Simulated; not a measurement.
# C2AsH5, r2SCAN: a self-consistent calculation at fixed positions

Program: an electronic-structure code (development build), plane waves with its own PAW datasets. The system is an isolated atom, molecule or cluster in a periodic box.

## Input

Lengths are in Å, energies in eV and positions fractional. Keys for the starting density, mixing and convergence are left out.

```yaml
crystal:
  lattice:
    - [13.412112, 0.0, 0.0]
    - [0.0, 15.180738, 0.0]
    - [0.0, 0.0, 12.922181]
  atoms:
    - { symbol: C, position: [0.536486735, 0.426841923, 0.487389343] }
    - { symbol: C, position: [0.470991225, 0.485171885, 0.517376809] }
    - { symbol: As, position: [0.491672021, 0.61270078, 0.49144497] }
    - { symbol: H, position: [0.599433621, 0.442555881, 0.447139784] }
    - { symbol: H, position: [0.51844212, 0.353898547, 0.50972516] }
    - { symbol: H, position: [0.400566379, 0.468829637, 0.562471182] }
    - { symbol: H, position: [0.40701833, 0.623605961, 0.415753432] }
    - { symbol: H, position: [0.445711447, 0.646101453, 0.584246568] }
kpoints:
  mp_grid: { grid: [1, 1, 1], shift: [0.0, 0.0, 0.0] }
magnetization:
  spin_polarized: false
scf:
  occupations: { method: fermi_dirac }
  lower_state_search: "off"
hamiltonian:
  pseudopotentials: { kind: paw }
  xc: r2scan
basis:
  ecutwfc: 500
```

## Result

- Free energy: -5446.1640 eV per cell, -680.7705 eV per atom (its zero depends on the PAW datasets)
- Energy extrapolated to zero smearing: -5446.1640 eV per cell
- Valence electrons: 28
- k-points at the start of the run: 1
- Spin: not polarised

Electrons near each atom are the smooth valence density's integral over a sphere (radii in Å: C 1.06, As 1.40, H 0.66). The spheres may overlap, only waves up to 11 Å⁻¹ are summed, and the values aren't ionic charges.

| Atom | Electrons |
|---|---|
| C 1 | 4.62 |
| C 2 | 4.42 |
| As 3 | 14.58 |
| H 4 | 0.96 |
| H 5 | 0.78 |
| H 6 | 0.82 |
| H 7 | 0.71 |
| H 8 | 0.76 |

Long-wave Fourier components of the smooth valence density, as the integral over the cell of the density times exp(-iG·r), in electrons:

| h k l | d, Å | Re | Im |
|---|---|---|---|
| 0 1 0 | 15.181 | -22.4 | 7.66 |
| 1 0 0 | 13.412 | -26.5 | -1.29 |
| 0 0 1 | 12.922 | -26.8 | -0.58 |
| 1 1 0 | 10.051 | 22.7 | -6.46 |
| 1 -1 0 | 10.051 | 19.6 | 8.45 |
| 0 1 1 | 9.840 | 21.8 | -6.92 |
| 0 1 -1 | 9.840 | 21.0 | -7.72 |
| 1 0 1 | 9.306 | 25.8 | 1.66 |
| 1 0 -1 | 9.306 | 25.1 | 0.61 |
| 1 1 1 | 7.934 | -22.4 | 5.71 |
| 1 1 -1 | 7.934 | -21.1 | 6.81 |
| 1 -1 1 | 7.934 | -18.9 | -8.20 |
| 1 -1 -1 | 7.934 | -18.9 | -7.84 |
| 0 2 0 | 7.590 | 9.06 | -10.2 |

This state isn't known to be the ground state.
